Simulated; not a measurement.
# Cd2Cr2O8, a composed functional +U: a self-consistent calculation at fixed positions

Program: an electronic-structure code (development build), plane waves with its own PAW datasets. The cell is strained, with displaced atoms. It was generated, and needn't be a real material.

## Input

Lengths are in Å, energies in eV and positions fractional. Keys for the starting density, mixing and convergence are left out.

```yaml
crystal:
  lattice:
    - [2.829943, 4.344509, 0.002957]
    - [2.833539, -4.346849, -0.00457]
    - [0.001967, -0.005977, -6.892099]
  atoms:
    - { symbol: Cd, position: [0.996497, 0.006835, 0.998746] }
    - { symbol: Cd, position: [0.995732, 0.982936, 0.508311] }
    - { symbol: Cr, position: [0.353785, 0.647183, 0.754326] }
    - { symbol: Cr, position: [0.660827, 0.351361, 0.253872] }
    - { symbol: O, position: [0.243632, 0.766709, 0.980484] }
    - { symbol: O, position: [0.765882, 0.245111, 0.467845] }
    - { symbol: O, position: [0.764628, 0.253093, 0.028232] }
    - { symbol: O, position: [0.234008, 0.758835, 0.541817] }
    - { symbol: O, position: [0.239284, 0.279287, 0.759259] }
    - { symbol: O, position: [0.744421, 0.71009, 0.264461] }
    - { symbol: O, position: [0.294784, 0.275933, 0.257172] }
    - { symbol: O, position: [0.711712, 0.759605, 0.773915] }
kpoints:
  mp_grid: { grid: [4, 4, 3], shift: [0.0, 0.5, 0.0] }
magnetization:
  spin_polarized: false
scf:
  occupations: { method: methfessel_paxton, width: 0.0152 }
  lower_state_search: "off"
hamiltonian:
  pseudopotentials: { kind: paw }
  xc: { exchange: { b88: 0.8, rpw86: 0.2 }, correlation: lyp }
  hubbard:
    projectors: all-electron-ortho-atomic
    sites:
      - { species: Cd, l: d, u_eff: 9.17 }
      - { species: O, l: p, u_eff: 2.57 }
basis:
  ecutwfc: 420
```

## Result

- Free energy: -27877.3110 eV per cell, -2323.1093 eV per atom (its zero depends on the PAW datasets)
- Energy extrapolated to zero smearing: -27877.3110 eV per cell
- Valence electrons: 116
- k-points at the start of the run: 24
- Spin: not polarised

Electrons near each atom are the smooth valence density's integral over a sphere (radii in Å: Cd 1.40, Cr 1.40, O 0.95). The spheres may overlap, only waves up to 11 Å⁻¹ are summed, and the values aren't ionic charges.

| Atom | Electrons |
|---|---|
| Cd 1 | 18.86 |
| Cd 2 | 18.82 |
| Cr 3 | 15.00 |
| Cr 4 | 15.15 |
| O 5 | 5.54 |
| O 6 | 5.61 |
| O 7 | 5.60 |
| O 8 | 5.62 |
| O 9 | 5.65 |
| O 10 | 5.65 |
| O 11 | 5.59 |
| O 12 | 5.68 |

Eigenvalues of the Hubbard occupation matrices (for one spin):

- Cd 1 4d: 0.99 0.99 1.00 1.00 1.00
- Cd 2 4d: 0.99 1.00 1.00 1.00 1.00
- O 5 2p: 0.75 0.81 0.83
- O 6 2p: 0.76 0.80 0.82
- O 7 2p: 0.77 0.81 0.83
- O 8 2p: 0.76 0.82 0.83
- O 9 2p: 0.76 0.83 0.84
- O 10 2p: 0.76 0.82 0.84
- O 11 2p: 0.75 0.82 0.84
- O 12 2p: 0.77 0.82 0.83

Long-wave Fourier components of the smooth valence density, as the integral over the cell of the density times exp(-iG·r), in electrons:

| h k l | d, Å | Re | Im |
|---|---|---|---|
| 0 0 1 | 6.892 | 0.68 | 1.04 |
| 0 1 0 | 4.747 | 17.5 | 0.92 |
| 1 0 0 | 4.743 | 19.4 | 1.42 |
| 1 -1 0 | 4.346 | 24.7 | 0.70 |
| 0 1 1 | 3.912 | -20.5 | 0.90 |
| 1 0 -1 | 3.908 | -21.7 | -1.28 |
| 0 1 -1 | 3.907 | 21.0 | -3.98 |
| 1 0 1 | 3.906 | 20.9 | 0.42 |
| 1 -1 -1 | 3.679 | 23.2 | 1.29 |
| 1 -1 1 | 3.673 | -22.8 | 4.41 |
| 0 0 2 | 3.446 | 8.22 | 2.01 |
| 1 1 0 | 2.832 | 43.8 | 0.24 |
| 0 1 2 | 2.791 | 39.1 | -0.94 |
| 1 0 -2 | 2.789 | 41.1 | 2.63 |

This state isn't known to be the ground state. Spin polarisation was switched off, and a magnetic state may lie much lower.
